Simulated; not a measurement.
# Ba2FeClO2, PBE0: a self-consistent calculation at fixed positions

Program: an electronic-structure code (development build), plane waves with its own PAW datasets. The cell is a known structure type with other elements put in, at an estimated volume. It was generated, and needn't be a real material.

## Input

Lengths are in Å, energies in eV and positions fractional. Keys for the starting density, mixing and convergence are left out.

```yaml
crystal:
  lattice:
    - [2.102704, 3.641989, 0.0]
    - [-2.102704, 3.641989, 0.0]
    - [0.0, -2.427992, 9.392471]
  atoms:
    - { symbol: Ba, position: [0.255, 0.255, 0.765], spin: 0.0 }
    - { symbol: Ba, position: [0.745, 0.745, 0.235], spin: 0.0 }
    - { symbol: Fe, position: [0.5, 0.5, 0.5], spin: 4.0 }
    - { symbol: Cl, position: [0.0, 0.0, 0.0], spin: 0.0 }
    - { symbol: O, position: [0.437, 0.437, 0.311], spin: 0.0 }
    - { symbol: O, position: [0.563, 0.563, 0.689], spin: 0.0 }
kpoints:
  mp_grid: { grid: [5, 5, 2], shift: [0, 0, 0] }
magnetization:
  spin_polarized: true
scf:
  occupations: { method: fermi_dirac }
hamiltonian:
  pseudopotentials: { kind: paw }
  xc: pbe0
basis:
  ecutwfc: 420
```

## Result

- Free energy: -18609.3657 eV per cell, -3101.5609 eV per atom (its zero depends on the PAW datasets)
- Energy extrapolated to zero smearing: -18609.3657 eV per cell
- Valence electrons: 55
- k-points at the start of the run: 18
- Spin: collinear
- Total spin moment of the cell: about 3.0 μB

Electrons near each atom are the smooth valence density's integral over a sphere (radii in Å: Ba 1.40, Fe 1.40, Cl 1.28, O 0.95). The spheres may overlap, only waves up to 11 Å⁻¹ are summed, and the values aren't ionic charges. The spin moments are the program's own, from other spheres that don't overlap.

| Atom | Electrons | Spin moment, μB |
|---|---|---|
| Ba 1 | 7.41 | 0.00 |
| Ba 2 | 7.41 | 0.00 |
| Fe 3 | 16.23 | 2.60 |
| Cl 4 | 6.26 | 0.00 |
| O 5 | 5.77 | 0.05 |
| O 6 | 5.77 | 0.05 |

Long-wave Fourier components of the smooth valence density, as its integral over the cell times exp(-iG·r), in electrons:

| h k l | d, Å | Re | Im |
|---|---|---|---|
| 0 0 1 | 9.393 | -11.6 | 0.00 |
| 0 0 2 | 4.696 | -0.94 | 0.00 |
| 0 1 0 | 3.612 | -17.7 | 0.00 |
| 1 1 -1 | 3.612 | -17.7 | 0.00 |
| 1 0 0 | 3.612 | -17.7 | 0.00 |
| 0 1 -1 | 3.526 | 14.7 | 0.00 |
| 1 1 0 | 3.526 | 14.7 | 0.00 |
| 1 0 -1 | 3.526 | 14.7 | 0.00 |
| 0 1 1 | 3.235 | 23.4 | 0.00 |
| 1 1 -2 | 3.235 | 23.4 | 0.00 |
| 1 0 1 | 3.235 | 23.4 | 0.00 |
| 0 0 3 | 3.131 | -1.51 | 0.00 |
| 0 1 -2 | 3.059 | -5.19 | 0.00 |
| 1 1 1 | 3.059 | -5.17 | 0.00 |

This state isn't known to be the ground state. A hybrid can settle in a wrong state on a partly filled d or f shell, so these values are doubtful.
